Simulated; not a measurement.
# Cs2Ga2, r2SCAN: a self-consistent calculation at fixed positions

Program: an electronic-structure code (development build), plane waves with its own PAW datasets. The cell is a known structure type with other elements put in, at an estimated volume. It was generated, and needn't be a real material.

## Input

Lengths are in Å, energies in eV and positions fractional. Keys for the starting density, mixing and convergence are left out.

```yaml
crystal:
  lattice:
    - [5.45142, 0.0, 0.0]
    - [2.72571, -6.466784, 0.0]
    - [0.0, 0.0, -4.478881]
  atoms:
    - { symbol: Cs, position: [0.14, 0.72, 0.75] }
    - { symbol: Cs, position: [0.86, 0.28, 0.25] }
    - { symbol: Ga, position: [0.438, 0.124, 0.75] }
    - { symbol: Ga, position: [0.562, 0.876, 0.25] }
kpoints:
  mp_grid: { grid: [4, 3, 4], shift: [0.0, 0.0, 0.0] }
magnetization:
  spin_polarized: false
scf:
  occupations: { method: fermi_dirac }
  lower_state_search: "off"
hamiltonian:
  pseudopotentials: { kind: paw }
  xc: r2scan
basis:
  ecutwfc: 500
```

## Result

- Free energy: -18952.0147 eV per cell, -4738.0037 eV per atom (its zero depends on the PAW datasets)
- Energy extrapolated to zero smearing: -18951.9637 eV per cell
- Valence electrons: 44
- k-points at the start of the run: 21
- Spin: not polarised

Electrons near each atom are the smooth valence density's integral over a sphere (radii in Å: Cs 1.40, Ga 1.40). The spheres may overlap, only waves up to 11 Å⁻¹ are summed, and the values aren't ionic charges.

| Atom | Electrons |
|---|---|
| Cs 1 | 6.70 |
| Cs 2 | 6.70 |
| Ga 3 | 11.83 |
| Ga 4 | 11.83 |

Long-wave Fourier components of the smooth valence density, as its integral over the cell times exp(-iG·r), in electrons:

| h k l | d, Å | Re | Im |
|---|---|---|---|
| 0 1 0 | 6.467 | 14.5 | 0.00 |
| 1 0 0 | 5.023 | -13.5 | 0.00 |
| 1 1 0 | 5.023 | -13.5 | 0.00 |
| 0 1 1 | 3.682 | 5.84 | 0.00 |
| 0 1 -1 | 3.682 | -5.84 | 0.00 |
| 1 2 0 | 3.381 | -13.9 | 0.00 |
| 1 -1 0 | 3.381 | -13.9 | 0.00 |
| 1 0 1 | 3.343 | 13.0 | 0.00 |
| 1 0 -1 | 3.343 | -13.0 | 0.00 |
| 1 1 1 | 3.343 | -13.0 | 0.00 |
| 1 1 -1 | 3.343 | 13.0 | 0.00 |
| 0 2 0 | 3.233 | -6.31 | 0.00 |
| 2 1 0 | 2.726 | 21.8 | 0.00 |
| 1 2 1 | 2.699 | -17.8 | 0.00 |

This state isn't known to be the ground state.
